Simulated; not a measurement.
# TeClCu5S7AgC, r2SCAN: a self-consistent calculation at fixed positions

Program: an electronic-structure code (development build), plane waves with its own PAW datasets. The cell is a stack of two films. It was generated, and needn't be a real material.

## Input

Lengths are in Å, energies in eV and positions fractional. Keys for the starting density, mixing and convergence are left out.

```yaml
crystal:
  lattice:
    - [5.384163, -0.115796, -0.051577]
    - [0.157295, 5.46707, -0.081394]
    - [-0.111019, -0.170006, 11.488208]
  atoms:
    - { symbol: Te, position: [0.3708, 0.840827, 0.075884] }
    - { symbol: Cl, position: [0.721462, 0.214419, 0.242296] }
    - { symbol: Cu, position: [0.369349, 0.425562, 0.335713] }
    - { symbol: Cu, position: [0.943384, 0.838195, 0.32593] }
    - { symbol: Cu, position: [0.892009, 0.381757, 0.053782] }
    - { symbol: S, position: [0.651099, 0.647078, 0.431925] }
    - { symbol: S, position: [0.150333, 0.131613, 0.427502] }
    - { symbol: S, position: [0.112143, 0.603071, 0.186848] }
    - { symbol: Ag, position: [0.512588, 0.308831, 0.912365] }
    - { symbol: S, position: [0.762703, 0.569757, 0.807151] }
    - { symbol: S, position: [0.763462, 0.065248, 0.592335] }
    - { symbol: S, position: [0.265191, 0.0615, 0.800101] }
    - { symbol: S, position: [0.260839, 0.56519, 0.599219] }
    - { symbol: Cu, position: [0.004754, 0.305003, 0.705739] }
    - { symbol: Cu, position: [0.500638, 0.828941, 0.700059] }
    - { symbol: C, position: [0.01809, 0.82141, 0.915066] }
kpoints:
  mp_grid: { grid: [4, 4, 2], shift: [0.0, 0.5, 0.0] }
magnetization:
  spin_polarized: false
scf:
  occupations: { method: cold, width: 0.0142 }
  lower_state_search: "off"
hamiltonian:
  pseudopotentials: { kind: paw }
  xc: r2scan
basis:
  ecutwfc: 500
```

## Result

- Free energy: -55422.1947 eV per cell, -3463.8872 eV per atom (its zero depends on the PAW datasets)
- Energy extrapolated to zero smearing: -55422.1944 eV per cell
- Valence electrons: 183
- k-points at the start of the run: 16
- Spin: not polarised

Electrons near each atom are the smooth valence density's integral over a sphere (radii in Å: Te 1.40, Cl 1.28, Cu 1.40, S 1.32, Ag 1.40, C 1.06). The spheres may overlap, only waves up to 11 Å⁻¹ are summed, and the values aren't ionic charges.

| Atom | Electrons |
|---|---|
| Te 1 | 14.00 |
| Cl 2 | 6.20 |
| Cu 3 | 18.56 |
| Cu 4 | 18.64 |
| Cu 5 | 18.24 |
| S 6 | 5.15 |
| S 7 | 5.12 |
| S 8 | 5.51 |
| Ag 9 | 18.21 |
| S 10 | 5.30 |
| S 11 | 5.11 |
| S 12 | 5.50 |
| S 13 | 5.11 |
| Cu 14 | 18.79 |
| Cu 15 | 18.87 |
| C 16 | 3.06 |

Long-wave Fourier components of the smooth valence density, as its integral over the cell times exp(-iG·r), in electrons:

| h k l | d, Å | Re | Im |
|---|---|---|---|
| 0 0 1 | 11.483 | 7.70 | 1.85 |
| 0 0 2 | 5.741 | -23.6 | 6.59 |
| 0 1 0 | 5.467 | -16.1 | -9.41 |
| 1 0 0 | 5.385 | -1.81 | -2.21 |
| 0 1 -1 | 4.995 | -20.3 | -21.6 |
| 1 0 -1 | 4.911 | -2.54 | 19.0 |
| 0 1 1 | 4.880 | 3.31 | -6.18 |
| 1 0 1 | 4.840 | -9.01 | -7.66 |
| 0 1 -2 | 4.020 | -13.7 | -1.47 |
| 1 0 -2 | 3.965 | -8.19 | 14.4 |
| 0 1 2 | 3.902 | 1.32 | -14.2 |
| 1 0 2 | 3.891 | -2.35 | -6.52 |
| 1 1 0 | 3.850 | 3.82 | -10.6 |
| 0 0 3 | 3.828 | 54.9 | -23.8 |

This state isn't known to be the ground state.
